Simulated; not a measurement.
# LuTl, r2SCAN: a self-consistent calculation at fixed positions

Program: an electronic-structure code (development build), plane waves with its own PAW datasets. The cell is a known structure type with other elements put in, at an estimated volume. It was generated, and needn't be a real material.

## Input

Lengths are in Å, energies in eV and positions fractional. Keys for the starting density, mixing and convergence are left out.

```yaml
crystal:
  lattice:
    - [0.0, 3.019416, 3.019416]
    - [3.019416, 0.0, 3.019416]
    - [3.019416, 3.019416, 0.0]
  atoms:
    - { symbol: Lu, position: [0.0, 0.0, 0.0] }
    - { symbol: Tl, position: [0.5, 0.5, 0.5] }
kpoints:
  mp_grid: { grid: [5, 5, 5], shift: [0.0, 0.0, 0.0] }
magnetization:
  spin_polarized: false
scf:
  occupations: { method: fermi_dirac, width: 0.0956 }
  lower_state_search: "off"
hamiltonian:
  pseudopotentials: { kind: paw }
  xc: r2scan
basis:
  ecutwfc: 500
```

## Result

- Free energy: -26202.4105 eV per cell, -13101.2052 eV per atom (its zero depends on the PAW datasets)
- Energy extrapolated to zero smearing: -26202.3672 eV per cell
- Valence electrons: 38
- k-points at the start of the run: 10
- Spin: not polarised

Electrons near each atom are the smooth valence density's integral over a sphere (radii in Å: Lu 1.40, Tl 1.40). The spheres may overlap, only waves up to 11 Å⁻¹ are summed, and the values aren't ionic charges.

| Atom | Electrons |
|---|---|
| Lu 1 | 22.79 |
| Tl 2 | 11.53 |

Long-wave Fourier components of the smooth valence density, as its integral over the cell times exp(-iG·r), in electrons:

| h k l | d, Å | Re | Im |
|---|---|---|---|
| 0 0 1 | 3.486 | 10.5 | 0.00 |
| 0 1 0 | 3.486 | 10.5 | 0.00 |
| 1 0 0 | 3.486 | 10.5 | 0.00 |
| 1 1 1 | 3.486 | 10.5 | 0.00 |
| 0 1 1 | 3.019 | 24.1 | 0.00 |
| 1 0 1 | 3.019 | 24.1 | 0.00 |
| 1 1 0 | 3.019 | 24.1 | 0.00 |
| 1 2 1 | 2.135 | 17.7 | 0.00 |
| 2 1 1 | 2.135 | 17.7 | 0.00 |
| 0 1 -1 | 2.135 | 17.7 | 0.00 |
| 1 0 -1 | 2.135 | 17.7 | 0.00 |
| 1 1 2 | 2.135 | 17.7 | 0.00 |
| 1 -1 0 | 2.135 | 17.7 | 0.00 |
| 0 1 2 | 1.821 | 8.29 | 0.00 |

This state isn't known to be the ground state.
